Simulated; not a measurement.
# CrCe, ωPBEh: a self-consistent calculation at fixed positions

Program: an electronic-structure code (development build), plane waves with its own PAW datasets. The cell is a known structure type with other elements put in, at an estimated volume. It was generated, and needn't be a real material.

## Input

Lengths are in Å, energies in eV and positions fractional. Keys for the starting density, mixing and convergence are left out.

```yaml
crystal:
  lattice:
    - [3.428398, 0.0, 0.0]
    - [0.0, 3.428398, 0.0]
    - [0.0, 0.0, 3.428398]
  atoms:
    - { symbol: Cr, position: [0.0, 0.0, 0.0] }
    - { symbol: Ce, position: [0.5, 0.5, 0.5] }
kpoints:
  mp_grid: { grid: [3, 3, 3], shift: [0, 0, 0] }
magnetization:
  spin_polarized: false
scf:
  occupations: { method: fermi_dirac }
hamiltonian:
  pseudopotentials: { kind: paw }
  xc: wpbeh
basis:
  ecutwfc: 420
```

## Result

The hybrid ran on the mesh above. Its free energy and density were then corrected to a 5×5×5 mesh, by adding the change that a PBE run showed between the two meshes.

- Free energy: -9948.4346 eV per cell, -4974.2173 eV per atom (its zero depends on the PAW datasets)
- Valence electrons: 26
- Spin: not polarised

Electrons near each atom are the smooth valence density's integral over a sphere (radii in Å: Cr 1.40, Ce 1.40). The spheres may overlap, only waves up to 11 Å⁻¹ are summed, and the values aren't ionic charges.

| Atom | Electrons |
|---|---|
| Cr 1 | 13.34 |
| Ce 2 | 9.48 |

Long-wave Fourier components of the smooth valence density, as its integral over the cell times exp(-iG·r), in electrons:

| h k l | d, Å | Re | Im |
|---|---|---|---|
| 0 0 1 | 3.428 | 4.68 | 0.00 |
| 0 1 0 | 3.428 | 4.68 | 0.00 |
| 1 0 0 | 3.428 | 4.68 | 0.00 |
| 0 1 1 | 2.424 | 10.6 | 0.00 |
| 0 1 -1 | 2.424 | 10.7 | 0.00 |
| 1 0 1 | 2.424 | 10.6 | 0.00 |
| 1 0 -1 | 2.424 | 10.7 | 0.00 |
| 1 1 0 | 2.424 | 10.7 | 0.00 |
| 1 -1 0 | 2.424 | 10.6 | 0.00 |
| 1 1 1 | 1.979 | 5.19 | 0.00 |
| 1 1 -1 | 1.979 | 5.22 | 0.00 |
| 1 -1 1 | 1.979 | 5.19 | 0.00 |
| 1 -1 -1 | 1.979 | 5.19 | 0.00 |
| 0 0 2 | 1.714 | 5.74 | 0.00 |

A later search on this cell and these settings reached a lower state, so the state above isn't the ground state.
